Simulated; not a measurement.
# Ni2Lu2Cu2Te6, r2SCAN: a self-consistent calculation at fixed positions

Program: an electronic-structure code (development build), plane waves with its own PAW datasets. The cell is a known structure type with other elements put in, then strained and with its atoms displaced. It was generated, and needn't be a real material.

## Input

Lengths are in Å, energies in eV and positions fractional. Keys for the starting density, mixing and convergence are left out.

```yaml
crystal:
  lattice:
    - [3.980121, 0.149319, -0.006747]
    - [1.741626, -6.838821, 0.064036]
    - [0.01747, 0.104906, -11.111524]
  atoms:
    - { symbol: Ni, position: [0.712245, 0.49914, 0.739679] }
    - { symbol: Ni, position: [0.354157, 0.495158, 0.257864] }
    - { symbol: Lu, position: [0.013077, 0.965258, 0.987005] }
    - { symbol: Lu, position: [0.002274, 0.019255, 0.50602] }
    - { symbol: Cu, position: [0.454, 0.049139, 0.762347] }
    - { symbol: Cu, position: [0.576962, 0.924592, 0.256141] }
    - { symbol: Te, position: [0.023466, 0.878745, 0.763083] }
    - { symbol: Te, position: [0.949554, 0.143289, 0.226378] }
    - { symbol: Te, position: [0.30922, 0.317395, 0.94401] }
    - { symbol: Te, position: [0.674698, 0.702346, 0.441974] }
    - { symbol: Te, position: [0.593635, 0.729236, 0.05293] }
    - { symbol: Te, position: [0.397465, 0.266888, 0.564121] }
kpoints:
  mp_grid: { grid: [5, 3, 2], shift: [0.0, 0.0, 0.5] }
magnetization:
  spin_polarized: false
scf:
  occupations: { method: cold, width: 0.0905 }
  lower_state_search: "off"
hamiltonian:
  pseudopotentials: { kind: paw }
  xc: r2scan
basis:
  ecutwfc: 500
```

## Result

- Free energy: -96409.2094 eV per cell, -8034.1008 eV per atom (its zero depends on the PAW datasets)
- Energy extrapolated to zero smearing: -96409.2117 eV per cell
- Valence electrons: 220
- k-points at the start of the run: 15
- Spin: not polarised

Electrons near each atom are the smooth valence density's integral over a sphere (radii in Å: Ni 1.38, Lu 1.40, Cu 1.40, Te 1.40). The spheres may overlap, only waves up to 11 Å⁻¹ are summed, and the values aren't ionic charges.

| Atom | Electrons |
|---|---|
| Ni 1 | 16.84 |
| Ni 2 | 16.85 |
| Lu 3 | 23.18 |
| Lu 4 | 22.96 |
| Cu 5 | 18.93 |
| Cu 6 | 18.65 |
| Te 7 | 14.53 |
| Te 8 | 14.24 |
| Te 9 | 14.04 |
| Te 10 | 14.15 |
| Te 11 | 14.35 |
| Te 12 | 14.32 |

Long-wave Fourier components of the smooth valence density, as its integral over the cell times exp(-iG·r), in electrons:

| h k l | d, Å | Re | Im |
|---|---|---|---|
| 0 0 1 | 11.110 | 2.65 | 3.76 |
| 0 1 0 | 6.898 | 49.9 | 3.58 |
| 0 1 -1 | 5.911 | -8.94 | 2.74 |
| 0 1 1 | 5.811 | 13.8 | 12.0 |
| 0 0 2 | 5.555 | -9.63 | 3.37 |
| 0 1 -2 | 4.367 | 22.6 | 0.80 |
| 0 1 2 | 4.287 | 9.21 | 3.35 |
| 1 0 0 | 3.894 | -9.21 | 4.61 |
| 1 1 0 | 3.745 | 10.6 | -1.84 |
| 0 0 3 | 3.703 | -2.24 | 7.33 |
| 1 0 1 | 3.683 | 5.47 | -1.64 |
| 1 0 -1 | 3.666 | 0.21 | -16.0 |
| 1 1 -1 | 3.552 | -0.02 | 4.90 |
| 1 1 1 | 3.545 | 3.11 | -1.72 |

This state isn't known to be the ground state.
